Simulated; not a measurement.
# Br3Au, a composed functional: a self-consistent calculation at fixed positions

Program: an electronic-structure code (development build), plane waves with its own PAW datasets. The cell is a crystal's, with a point defect. It was generated, and needn't be a real material.

## Input

Lengths are in Å, energies in eV and positions fractional. Keys for the starting density, mixing and convergence are left out.

```yaml
crystal:
  lattice:
    - [5.211761, -0.035134, 0.014332]
    - [-0.035134, 5.120621, -0.087599]
    - [0.014332, -0.087599, 4.974957]
  atoms:
    - { symbol: Br, position: [0.001447, 0.490518, 0.501242] }
    - { symbol: Br, position: [0.507367, 0.990232, 0.509852] }
    - { symbol: Au, position: [0.497839, 0.499107, 0.993937] }
    - { symbol: Br, position: [0.999729, 0.991221, 0.999721] }
kpoints:
  mp_grid: { grid: [4, 4, 4], shift: [0.5, 0.0, 0.5] }
magnetization:
  spin_polarized: false
scf:
  occupations: { method: fermi_dirac }
  lower_state_search: "off"
hamiltonian:
  pseudopotentials: { kind: paw }
  xc: { exchange: slater, correlation: lyp }
basis:
  ecutwfc: 420
```

## Result

- Free energy: -20715.0825 eV per cell, -5178.7706 eV per atom (its zero depends on the PAW datasets)
- Energy extrapolated to zero smearing: -20714.9347 eV per cell
- Valence electrons: 40
- k-points at the start of the run: 32
- Spin: not polarised

Electrons near each atom are the smooth valence density's integral over a sphere (radii in Å: Br 1.40, Au 1.40). The spheres may overlap, only waves up to 11 Å⁻¹ are summed, and the values aren't ionic charges.

| Atom | Electrons |
|---|---|
| Br 1 | 5.70 |
| Br 2 | 5.71 |
| Au 3 | 17.35 |
| Br 4 | 5.69 |

Long-wave Fourier components of the smooth valence density, as its integral over the cell times exp(-iG·r), in electrons:

| h k l | d, Å | Re | Im |
|---|---|---|---|
| 1 0 0 | 5.211 | -10.7 | -0.02 |
| 0 1 0 | 5.118 | -10.7 | 0.21 |
| 0 0 1 | 4.973 | 10.6 | 0.96 |
| 1 -1 0 | 3.676 | 9.78 | 0.57 |
| 0 1 -1 | 3.630 | -9.72 | 0.43 |
| 1 1 0 | 3.627 | 9.69 | 0.22 |
| 1 0 1 | 3.607 | -9.69 | -1.02 |
| 1 0 -1 | 3.588 | -9.66 | 0.40 |
| 0 1 1 | 3.506 | -9.57 | -0.19 |
| 1 -1 1 | 2.997 | 19.8 | -0.27 |
| 1 1 -1 | 2.960 | 19.5 | 0.29 |
| 1 -1 -1 | 2.917 | 19.2 | -0.77 |
| 1 1 1 | 2.902 | 19.1 | 0.79 |
| 2 0 0 | 2.606 | 16.2 | 0.06 |

This state isn't known to be the ground state.
